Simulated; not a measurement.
# LuAl8Fe4, r2SCAN: a self-consistent calculation at fixed positions

Program: an electronic-structure code (development build), plane waves with its own PAW datasets. The cell is strained, with displaced atoms. It was generated, and needn't be a real material.

## Input

Lengths are in Å, energies in eV and positions fractional. Keys for the starting density, mixing and convergence are left out.

```yaml
crystal:
  lattice:
    - [0.098621, 0.096959, 4.884589]
    - [4.27859, -4.267483, 2.443732]
    - [4.143782, 4.231296, -2.273132]
  atoms:
    - { symbol: Lu, position: [0.001508, 0.985461, 0.999921] }
    - { symbol: Al, position: [0.508452, 0.785755, 0.783721] }
    - { symbol: Al, position: [0.276369, 0.219339, 0.773106] }
    - { symbol: Al, position: [0.508969, 0.219792, 0.214034] }
    - { symbol: Al, position: [0.711276, 0.786399, 0.217289] }
    - { symbol: Al, position: [0.970414, 0.34272, 0.336178] }
    - { symbol: Al, position: [0.342976, 0.667228, 0.333117] }
    - { symbol: Al, position: [0.99748, 0.666945, 0.670681] }
    - { symbol: Al, position: [0.661948, 0.343504, 0.659764] }
    - { symbol: Fe, position: [0.493221, 0.002529, 0.500734] }
    - { symbol: Fe, position: [0.512203, 0.48835, 0.00673] }
    - { symbol: Fe, position: [0.99413, 0.9997, 0.485247] }
    - { symbol: Fe, position: [0.013973, 0.50009, 0.003604] }
kpoints:
  mp_grid: { grid: [4, 3, 3], shift: [0.5, 0.5, 0.5] }
magnetization:
  spin_polarized: false
scf:
  occupations: { method: fermi_dirac }
  lower_state_search: "off"
hamiltonian:
  pseudopotentials: { kind: paw }
  xc: r2scan
basis:
  ecutwfc: 500
```

## Result

- Free energy: -37013.1184 eV per cell, -2847.1630 eV per atom (its zero depends on the PAW datasets)
- Energy extrapolated to zero smearing: -37012.9125 eV per cell
- Valence electrons: 113
- k-points at the start of the run: 18
- Spin: not polarised

Electrons near each atom are the smooth valence density's integral over a sphere (radii in Å: Lu 1.40, Al 1.40, Fe 1.40). The spheres may overlap, only waves up to 11 Å⁻¹ are summed, and the values aren't ionic charges.

| Atom | Electrons |
|---|---|
| Lu 1 | 23.06 |
| Al 2 | 2.59 |
| Al 3 | 2.65 |
| Al 4 | 2.67 |
| Al 5 | 2.67 |
| Al 6 | 2.45 |
| Al 7 | 2.49 |
| Al 8 | 2.43 |
| Al 9 | 2.39 |
| Fe 10 | 16.26 |
| Fe 11 | 16.28 |
| Fe 12 | 16.22 |
| Fe 13 | 16.22 |

Long-wave Fourier components of the smooth valence density, as its integral over the cell times exp(-iG·r), in electrons:

| h k l | d, Å | Re | Im |
|---|---|---|---|
| 0 1 0 | 6.042 | 19.8 | 0.88 |
| 0 0 1 | 5.983 | 19.9 | -2.22 |
| 1 0 0 | 4.316 | 18.3 | 0.06 |
| 1 1 0 | 4.298 | 18.5 | 2.74 |
| 0 1 -1 | 4.295 | -32.0 | 1.48 |
| 0 1 1 | 4.208 | -31.9 | 0.86 |
| 1 1 -1 | 4.172 | 18.3 | 4.80 |
| 1 0 -1 | 4.148 | 18.0 | 0.50 |
| 1 0 1 | 3.084 | 17.4 | -1.07 |
| 1 1 1 | 3.061 | 17.1 | 0.78 |
| 1 -1 0 | 3.043 | 16.8 | -2.77 |
| 1 2 0 | 3.023 | 16.6 | 1.39 |
| 0 2 0 | 3.021 | 60.0 | 4.67 |
| 1 2 -1 | 2.994 | 16.8 | 1.69 |

This state isn't known to be the ground state.
